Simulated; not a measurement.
# LaN, r2SCAN: a self-consistent calculation at fixed positions

Program: an electronic-structure code (development build), plane waves with its own PAW datasets. The cell is a known structure type with other elements put in, at an estimated volume. It was generated, and needn't be a real material.

## Input

Lengths are in Å, energies in eV and positions fractional. Keys for the starting density, mixing and convergence are left out.

```yaml
crystal:
  lattice:
    - [0.0, 2.593181, 2.593181]
    - [2.593181, 0.0, 2.593181]
    - [2.593181, 2.593181, 0.0]
  atoms:
    - { symbol: La, position: [0.0, 0.0, 0.0] }
    - { symbol: "N", position: [0.5, 0.5, 0.5] }
kpoints:
  mp_grid: { grid: [6, 6, 6], shift: [0.0, 0.0, 0.0] }
magnetization:
  spin_polarized: false
scf:
  occupations: { method: fermi_dirac }
  lower_state_search: "off"
hamiltonian:
  pseudopotentials: { kind: paw }
  xc: r2scan
basis:
  ecutwfc: 500
```

## Result

- Free energy: -6652.4565 eV per cell, -3326.2282 eV per atom (its zero depends on the PAW datasets)
- Energy extrapolated to zero smearing: -6652.4523 eV per cell
- Valence electrons: 16
- k-points at the start of the run: 16
- Spin: not polarised

Electrons near each atom are the smooth valence density's integral over a sphere (radii in Å: La 1.40, N 1.02). The spheres may overlap, only waves up to 11 Å⁻¹ are summed, and the values aren't ionic charges.

| Atom | Electrons |
|---|---|
| La 1 | 8.31 |
| N 2 | 4.82 |

Long-wave Fourier components of the smooth valence density, as its integral over the cell times exp(-iG·r), in electrons:

| h k l | d, Å | Re | Im |
|---|---|---|---|
| 0 0 1 | 2.994 | 0.47 | 0.00 |
| 0 1 0 | 2.994 | 0.47 | 0.00 |
| 1 0 0 | 2.994 | 0.47 | 0.00 |
| 1 1 1 | 2.994 | 0.47 | 0.00 |
| 0 1 1 | 2.593 | 6.19 | 0.00 |
| 1 0 1 | 2.593 | 6.19 | 0.00 |
| 1 1 0 | 2.593 | 6.19 | 0.00 |
| 0 1 -1 | 1.834 | 2.59 | 0.00 |
| 1 0 -1 | 1.834 | 2.59 | 0.00 |
| 1 1 2 | 1.834 | 2.59 | 0.00 |
| 1 2 1 | 1.834 | 2.59 | 0.00 |
| 1 -1 0 | 1.834 | 2.59 | 0.00 |
| 2 1 1 | 1.834 | 2.59 | 0.00 |
| 0 1 2 | 1.564 | -0.83 | 0.00 |

This state isn't known to be the ground state.
